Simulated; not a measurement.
# NaRhRb2F6, PBE with spin-orbit coupling: a self-consistent calculation at fixed positions

Program: an electronic-structure code (development build), plane waves with its own PAW datasets. The cell matches entry 1539956 of the Crystallography Open Database, at 1.015 times its volume per atom.

## Input

Lengths are in Å, energies in eV and positions fractional. Keys for the starting density, mixing and convergence are left out.

```yaml
crystal:
  lattice:
    - [0.0, 4.266779, 4.266779]
    - [4.266779, 0.0, 4.266779]
    - [4.266779, 4.266779, 0.0]
  atoms:
    - { symbol: Na, position: [0.5, 0.5, 0.5] }
    - { symbol: Rh, position: [0.0, 0.0, 0.0] }
    - { symbol: Rb, position: [0.25, 0.25, 0.25] }
    - { symbol: Rb, position: [0.75, 0.75, 0.75] }
    - { symbol: F, position: [0.766, 0.234, 0.234] }
    - { symbol: F, position: [0.234, 0.766, 0.234] }
    - { symbol: F, position: [0.234, 0.766, 0.766] }
    - { symbol: F, position: [0.766, 0.234, 0.766] }
    - { symbol: F, position: [0.234, 0.234, 0.766] }
    - { symbol: F, position: [0.766, 0.766, 0.234] }
kpoints:
  mp_grid: { grid: [4, 4, 4], shift: [0.0, 0.0, 0.0] }
magnetization:
  noncollinear: true
  spin_orbit: true
scf:
  occupations: { method: fermi_dirac }
hamiltonian:
  pseudopotentials: { kind: paw_fr }
  xc: pbe
basis:
  ecutwfc: 420
```

## Result

- Free energy: -19284.2538 eV per cell, -1928.4254 eV per atom (its zero depends on the PAW datasets)
- Energy extrapolated to zero smearing: -19284.2538 eV per cell
- Valence electrons: 86
- k-points at the start of the run: 8
- Spin: spinor wavefunctions, with every site's spin moment under 0.01 μB

Electrons near each atom are the smooth valence density's integral over a sphere (radii in Å: Na 1.40, Rh 1.40, Rb 1.40, F 0.96). The spheres may overlap, only waves up to 11 Å⁻¹ are summed, and the values aren't ionic charges.

| Atom | Electrons |
|---|---|
| Na 1 | 8.42 |
| Rh 2 | 16.58 |
| Rb 3 | 7.46 |
| Rb 4 | 7.46 |
| F 5 | 6.70 |
| F 6 | 6.70 |
| F 7 | 6.70 |
| F 8 | 6.70 |
| F 9 | 6.70 |
| F 10 | 6.70 |

Long-wave Fourier components of the smooth valence density, as its integral over the cell times exp(-iG·r), in electrons:

| h k l | d, Å | Re | Im |
|---|---|---|---|
| 0 0 1 | 4.927 | 10.0 | 0.00 |
| 0 1 0 | 4.927 | 10.0 | 0.00 |
| 1 0 0 | 4.927 | 10.0 | 0.00 |
| 1 1 1 | 4.927 | 10.0 | 0.00 |
| 0 1 1 | 4.267 | 21.6 | 0.00 |
| 1 0 1 | 4.267 | 21.6 | 0.00 |
| 1 1 0 | 4.267 | 21.6 | 0.00 |
| 0 1 -1 | 3.017 | 15.0 | 0.00 |
| 1 0 -1 | 3.017 | 15.0 | 0.00 |
| 1 1 2 | 3.017 | 15.0 | 0.00 |
| 1 2 1 | 3.017 | 15.0 | 0.00 |
| 1 -1 0 | 3.017 | 15.0 | 0.00 |
| 2 1 1 | 3.017 | 15.0 | 0.00 |
| 0 1 2 | 2.573 | 1.99 | 0.00 |

This state isn't known to be the ground state.
